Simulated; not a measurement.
# Br2H2RbO3Ta, r2SCAN: a self-consistent calculation at fixed positions

Program: an electronic-structure code (development build), plane waves with its own PAW datasets. The cell is a stack of two films. It was generated, and needn't be a real material.

## Input

Lengths are in Å, energies in eV and positions fractional. Keys for the starting density, mixing and convergence are left out.

```yaml
crystal:
  lattice:
    - [4.023864, 0.06116, -0.063503]
    - [0.073078, 4.569261, -0.115449]
    - [-0.142278, -0.216477, 8.704077]
  atoms:
    - { symbol: Br, position: [0.293874, 0.31133, 0.107956] }
    - { symbol: Br, position: [0.804902, 0.809836, 0.329509] }
    - { symbol: H, position: [0.303071, 0.828215, 0.104823] }
    - { symbol: H, position: [0.813282, 0.309535, 0.338362] }
    - { symbol: Rb, position: [0.833709, 0.637679, 0.611827] }
    - { symbol: O, position: [0.344586, 0.145061, 0.621159] }
    - { symbol: O, position: [0.851667, 0.128514, 0.832022] }
    - { symbol: O, position: [0.35338, 0.62834, 0.840587] }
    - { symbol: Ta, position: [0.328063, 0.137569, 0.832199] }
kpoints:
  mp_grid: { grid: [5, 4, 2], shift: [0.5, 0.5, 0.5] }
magnetization:
  spin_polarized: false
scf:
  occupations: { method: fermi_dirac }
  lower_state_search: "off"
hamiltonian:
  pseudopotentials: { kind: paw }
  xc: r2scan
basis:
  ecutwfc: 500
```

## Result

- Free energy: -20544.8707 eV per cell, -2282.7634 eV per atom (its zero depends on the PAW datasets)
- Energy extrapolated to zero smearing: -20544.8079 eV per cell
- Valence electrons: 56
- k-points at the start of the run: 20
- Spin: not polarised

Electrons near each atom are the smooth valence density's integral over a sphere (radii in Å: Br 1.40, H 0.66, Rb 1.40, O 0.95, Ta 1.40). The spheres may overlap, only waves up to 11 Å⁻¹ are summed, and the values aren't ionic charges.

| Atom | Electrons |
|---|---|
| Br 1 | 6.07 |
| Br 2 | 5.99 |
| H 3 | 0.38 |
| H 4 | 0.40 |
| Rb 5 | 7.59 |
| O 6 | 5.67 |
| O 7 | 5.76 |
| O 8 | 5.54 |
| Ta 9 | 11.54 |

Long-wave Fourier components of the smooth valence density, as its integral over the cell times exp(-iG·r), in electrons:

| h k l | d, Å | Re | Im |
|---|---|---|---|
| 0 0 1 | 8.693 | 3.52 | 18.6 |
| 0 1 0 | 4.564 | 5.25 | -6.47 |
| 0 0 2 | 4.346 | -9.87 | 5.07 |
| 0 1 -1 | 4.125 | -5.30 | -11.9 |
| 1 0 0 | 4.021 | -3.64 | -6.73 |
| 0 1 1 | 3.961 | 7.78 | -3.11 |
| 1 0 -1 | 3.693 | -10.4 | -5.40 |
| 1 0 1 | 3.607 | 3.16 | -12.9 |
| 0 1 -2 | 3.228 | -3.17 | -3.93 |
| 0 1 2 | 3.072 | -3.95 | 6.44 |
| 1 1 0 | 3.063 | -9.98 | 1.55 |
| 1 0 -2 | 2.998 | 1.63 | 0.96 |
| 1 -1 0 | 2.973 | 8.26 | -5.01 |
| 1 1 -1 | 2.942 | 4.18 | 1.75 |

This state isn't known to be the ground state.
